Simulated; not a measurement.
# AuHo, PBEsol: a self-consistent calculation at fixed positions

Program: an electronic-structure code (development build), plane waves with its own PAW datasets. The cell matches entry 1510177 of the Crystallography Open Database, at 1.048 times its volume per atom.

## Input

Lengths are in Å, energies in eV and positions fractional. Keys for the starting density, mixing and convergence are left out.

```yaml
crystal:
  lattice:
    - [3.59624409, 0.0, 0.0]
    - [0.0, 3.59624409, 0.0]
    - [0.0, 0.0, 3.59624409]
  atoms:
    - { symbol: Au, position: [0.0, 0.0, 0.0] }
    - { symbol: Ho, position: [0.5, 0.5, 0.5] }
kpoints:
  mp_grid: { grid: [5, 5, 5], shift: [0.5, 0.5, 0.5] }
magnetization:
  spin_polarized: false
scf:
  occupations: { method: gaussian, width: 0.2914 }
  lower_state_search: "off"
hamiltonian:
  pseudopotentials: { kind: paw }
  xc: pbesol
basis:
  ecutwfc: 420
```

## Result

- Free energy: -24214.7537 eV per cell, -12107.3768 eV per atom (its zero depends on the PAW datasets)
- Energy extrapolated to zero smearing: -24214.3457 eV per cell
- Valence electrons: 40
- k-points at the start of the run: 10
- Spin: not polarised

Electrons near each atom are the smooth valence density's integral over a sphere (radii in Å: Au 1.40, Ho 1.40). The spheres may overlap, only waves up to 11 Å⁻¹ are summed, and the values aren't ionic charges.

| Atom | Electrons |
|---|---|
| Au 1 | 17.87 |
| Ho 2 | 18.95 |

Long-wave Fourier components of the smooth valence density, as its integral over the cell times exp(-iG·r), in electrons:

| h k l | d, Å | Re | Im |
|---|---|---|---|
| 0 0 1 | 3.596 | -1.67 | 0.00 |
| 0 1 0 | 3.596 | -1.67 | 0.00 |
| 1 0 0 | 3.596 | -1.67 | 0.00 |
| 0 1 1 | 2.543 | 21.9 | 0.00 |
| 0 1 -1 | 2.543 | 21.9 | 0.00 |
| 1 0 1 | 2.543 | 21.9 | 0.00 |
| 1 0 -1 | 2.543 | 21.9 | 0.00 |
| 1 1 0 | 2.543 | 21.9 | 0.00 |
| 1 -1 0 | 2.543 | 21.9 | 0.00 |
| 1 1 1 | 2.076 | -2.51 | 0.00 |
| 1 1 -1 | 2.076 | -2.51 | 0.00 |
| 1 -1 1 | 2.076 | -2.51 | 0.00 |
| 1 -1 -1 | 2.076 | -2.51 | 0.00 |
| 0 0 2 | 1.798 | 13.9 | 0.00 |

This state isn't known to be the ground state.
